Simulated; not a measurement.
# F6YCs2Na, PBE: a self-consistent calculation at fixed positions

Program: an electronic-structure code (development build), plane waves with its own PAW datasets. The cell is strained, with displaced atoms. It was generated, and needn't be a real material.

## Input

Lengths are in Å, energies in eV and positions fractional. Keys for the starting density, mixing and convergence are left out.

```yaml
crystal:
  lattice:
    - [0.005988, 4.48601, 4.530829]
    - [4.578403, -0.018822, 4.55564]
    - [4.567297, 4.499715, -0.007717]
  atoms:
    - { symbol: F, position: [0.73783, 0.262015, 0.229518] }
    - { symbol: F, position: [0.241689, 0.742323, 0.243161] }
    - { symbol: F, position: [0.236382, 0.752914, 0.756611] }
    - { symbol: F, position: [0.753159, 0.250909, 0.737175] }
    - { symbol: F, position: [0.220686, 0.249581, 0.772553] }
    - { symbol: F, position: [0.765436, 0.72963, 0.252463] }
    - { symbol: "Y", position: [0.987621, 0.007768, 0.025673] }
    - { symbol: Cs, position: [0.244031, 0.255493, 0.243954] }
    - { symbol: Cs, position: [0.750269, 0.770468, 0.73933] }
    - { symbol: Na, position: [0.497412, 0.496032, 0.490273] }
kpoints:
  mp_grid: { grid: [4, 4, 4], shift: [0.0, 0.0, 0.0] }
magnetization:
  spin_polarized: false
scf:
  occupations: { method: cold, width: 0.2371 }
  lower_state_search: "off"
hamiltonian:
  pseudopotentials: { kind: paw }
  xc: pbe
basis:
  ecutwfc: 420
```

## Result

- Free energy: -21543.0189 eV per cell, -2154.3019 eV per atom (its zero depends on the PAW datasets)
- Energy extrapolated to zero smearing: -21543.0189 eV per cell
- Valence electrons: 80
- k-points at the start of the run: 36
- Spin: not polarised

Electrons near each atom are the smooth valence density's integral over a sphere (radii in Å: F 0.96, Y 1.40, Cs 1.40, Na 1.40). The spheres may overlap, only waves up to 11 Å⁻¹ are summed, and the values aren't ionic charges.

| Atom | Electrons |
|---|---|
| F 1 | 6.73 |
| F 2 | 6.72 |
| F 3 | 6.68 |
| F 4 | 6.69 |
| F 5 | 6.71 |
| F 6 | 6.70 |
| Y 7 | 8.98 |
| Cs 8 | 6.70 |
| Cs 9 | 6.70 |
| Na 10 | 8.41 |

Long-wave Fourier components of the smooth valence density, as its integral over the cell times exp(-iG·r), in electrons:

| h k l | d, Å | Re | Im |
|---|---|---|---|
| 0 1 0 | 5.263 | -0.87 | -0.63 |
| 0 0 1 | 5.246 | 1.59 | -1.71 |
| 1 1 1 | 5.234 | 0.94 | -1.59 |
| 1 0 0 | 5.224 | 2.74 | 0.59 |
| 0 1 1 | 4.570 | 16.9 | 0.37 |
| 1 1 0 | 4.547 | 17.3 | 0.72 |
| 1 0 1 | 4.502 | 17.0 | -0.64 |
| 1 2 1 | 3.229 | 7.65 | -0.86 |
| 1 0 -1 | 3.217 | 8.04 | -1.54 |
| 0 1 -1 | 3.211 | 7.72 | -2.75 |
| 1 -1 0 | 3.209 | 7.59 | -0.33 |
| 1 1 2 | 3.205 | 7.78 | -4.02 |
| 2 1 1 | 3.188 | 7.79 | 0.20 |
| 0 2 1 | 2.756 | -4.82 | -2.02 |

This state isn't known to be the ground state.
